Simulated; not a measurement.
# Ni4P8, BLYP: a self-consistent calculation at fixed positions

Program: an electronic-structure code (development build), plane waves with its own PAW datasets. The cell matches entry 1526196 of the Crystallography Open Database, at 1.021 times its volume per atom.

## Input

Lengths are in Å, energies in eV and positions fractional. Keys for the starting density, mixing and convergence are left out.

```yaml
crystal:
  lattice:
    - [6.39643728, 0.0, 0.0]
    - [5.995804, -2.82170291, -4.92064466]
    - [5.995804, 2.82170291, -4.92064466]
  atoms:
    - { symbol: Ni, position: [0.25, 0.75, 0.25] }
    - { symbol: Ni, position: [0.75, 0.25, 0.75] }
    - { symbol: Ni, position: [0.0, 0.5, 0.0] }
    - { symbol: Ni, position: [0.5, 0.0, 0.5] }
    - { symbol: P, position: [0.36755, 0.71665, 0.94725] }
    - { symbol: P, position: [0.86755, 0.21665, 0.44725] }
    - { symbol: P, position: [0.38245, 0.30275, 0.53335] }
    - { symbol: P, position: [0.88245, 0.80275, 0.03335] }
    - { symbol: P, position: [0.13245, 0.78335, 0.55275] }
    - { symbol: P, position: [0.63245, 0.28335, 0.05275] }
    - { symbol: P, position: [0.11755, 0.19725, 0.96665] }
    - { symbol: P, position: [0.61755, 0.69725, 0.46665] }
kpoints:
  mp_grid: { grid: [5, 4, 4], shift: [0.5, 0.5, 0.5] }
magnetization:
  spin_polarized: false
scf:
  occupations: { method: fermi_dirac }
hamiltonian:
  pseudopotentials: { kind: paw }
  xc: blyp
basis:
  ecutwfc: 420
```

## Result

- Free energy: -29474.4163 eV per cell, -2456.2014 eV per atom (its zero depends on the PAW datasets)
- Energy extrapolated to zero smearing: -29474.4053 eV per cell
- Valence electrons: 112
- k-points at the start of the run: 26
- Spin: not polarised

Electrons near each atom are the smooth valence density's integral over a sphere (radii in Å: Ni 1.38, P 1.39). The spheres may overlap, only waves up to 11 Å⁻¹ are summed, and the values aren't ionic charges.

| Atom | Electrons |
|---|---|
| Ni 1 | 18.14 |
| Ni 2 | 18.14 |
| Ni 3 | 18.14 |
| Ni 4 | 18.14 |
| P 5 | 4.96 |
| P 6 | 4.96 |
| P 7 | 4.96 |
| P 8 | 4.96 |
| P 9 | 4.96 |
| P 10 | 4.96 |
| P 11 | 4.96 |
| P 12 | 4.96 |

Long-wave Fourier components of the smooth valence density, as its integral over the cell times exp(-iG·r), in electrons:

| h k l | d, Å | Re | Im |
|---|---|---|---|
| 1 1 0 | 3.961 | 5.12 | 0.00 |
| 1 0 1 | 3.961 | 5.12 | 0.00 |
| 1 1 2 | 3.809 | -49.6 | 0.00 |
| 1 2 1 | 3.809 | 49.6 | 0.00 |
| 0 1 -1 | 2.822 | -51.5 | 0.00 |
| 2 1 1 | 2.780 | -62.3 | 0.00 |
| 1 0 -1 | 2.662 | 49.8 | 0.00 |
| 1 -1 0 | 2.662 | -49.8 | 0.00 |
| 2 3 3 | 2.582 | -52.0 | 0.00 |
| 1 2 3 | 2.526 | -6.71 | 0.00 |
| 1 3 2 | 2.526 | -6.71 | 0.00 |
| 0 2 2 | 2.460 | 44.9 | 0.00 |
| 0 0 2 | 2.448 | 6.96 | 0.00 |
| 0 2 0 | 2.448 | -6.96 | 0.00 |

This state isn't known to be the ground state.
